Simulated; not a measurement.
# Ba2As3Cu8, PBE: a self-consistent calculation at fixed positions

Program: an electronic-structure code (development build), plane waves with its own PAW datasets. The cell is a crystal's, with a point defect. It was generated, and needn't be a real material.

## Input

Lengths are in Å, energies in eV and positions fractional. Keys for the starting density, mixing and convergence are left out.

```yaml
crystal:
  lattice:
    - [5.997158, 3.613687, -0.124792]
    - [-2.120966, 3.824847, -0.036234]
    - [1.916696, 1.079195, 7.645228]
  atoms:
    - { symbol: Ba, position: [0.995818, 0.013596, 0.023722] }
    - { symbol: Ba, position: [0.505179, 0.487741, 0.029635] }
    - { symbol: As, position: [0.247089, 0.477798, 0.743582] }
    - { symbol: As, position: [0.76361, 0.002934, 0.742956] }
    - { symbol: As, position: [0.26788, 0.997951, 0.236925] }
    - { symbol: Cu, position: [0.356267, 0.494298, 0.432082] }
    - { symbol: Cu, position: [0.836613, 0.992093, 0.456744] }
    - { symbol: Cu, position: [0.132309, 0.993027, 0.570182] }
    - { symbol: Cu, position: [0.655862, 0.568458, 0.567817] }
    - { symbol: Cu, position: [0.03738, 0.504593, 0.315373] }
    - { symbol: Cu, position: [0.552861, 0.969185, 0.320397] }
    - { symbol: Cu, position: [0.420327, 0.0355, 0.676449] }
    - { symbol: Cu, position: [0.934526, 0.525311, 0.674628] }
kpoints:
  mp_grid: { grid: [3, 4, 3], shift: [0.5, 0.5, 0.5] }
magnetization:
  spin_polarized: false
scf:
  occupations: { method: fermi_dirac }
  lower_state_search: "off"
hamiltonian:
  pseudopotentials: { kind: paw }
  xc: pbe
basis:
  ecutwfc: 420
```

## Result

- Free energy: -79469.9159 eV per cell, -6113.0705 eV per atom (its zero depends on the PAW datasets)
- Energy extrapolated to zero smearing: -79469.8478 eV per cell
- Valence electrons: 217
- k-points at the start of the run: 18
- Spin: not polarised

Electrons near each atom are the smooth valence density's integral over a sphere (radii in Å: Ba 1.40, As 1.40, Cu 1.40). The spheres may overlap, only waves up to 11 Å⁻¹ are summed, and the values aren't ionic charges.

| Atom | Electrons |
|---|---|
| Ba 1 | 7.48 |
| Ba 2 | 7.50 |
| As 3 | 14.26 |
| As 4 | 14.40 |
| As 5 | 14.33 |
| Cu 6 | 18.58 |
| Cu 7 | 18.81 |
| Cu 8 | 18.67 |
| Cu 9 | 18.55 |
| Cu 10 | 18.38 |
| Cu 11 | 18.65 |
| Cu 12 | 18.71 |
| Cu 13 | 18.80 |

Long-wave Fourier components of the smooth valence density, as its integral over the cell times exp(-iG·r), in electrons:

| h k l | d, Å | Re | Im |
|---|---|---|---|
| 0 0 1 | 7.683 | -82.1 | 13.4 |
| 1 0 0 | 6.758 | 1.31 | -10.1 |
| 1 0 1 | 5.889 | -13.5 | 1.55 |
| 1 0 -1 | 4.525 | 10.6 | -10.1 |
| 0 1 0 | 4.370 | 13.3 | 7.82 |
| 0 0 2 | 3.841 | -20.4 | -12.6 |
| 0 1 -1 | 3.825 | -3.99 | -1.03 |
| 1 0 2 | 3.789 | -0.27 | 11.0 |
| 0 1 1 | 3.773 | 1.79 | -16.4 |
| 1 1 0 | 3.737 | -23.1 | 9.12 |
| 1 -1 0 | 3.606 | -1.63 | 8.16 |
| 1 1 1 | 3.546 | 7.05 | -1.53 |
| 1 -1 1 | 3.474 | 3.27 | 6.27 |
| 2 0 1 | 3.440 | -7.28 | -22.9 |

This state isn't known to be the ground state.
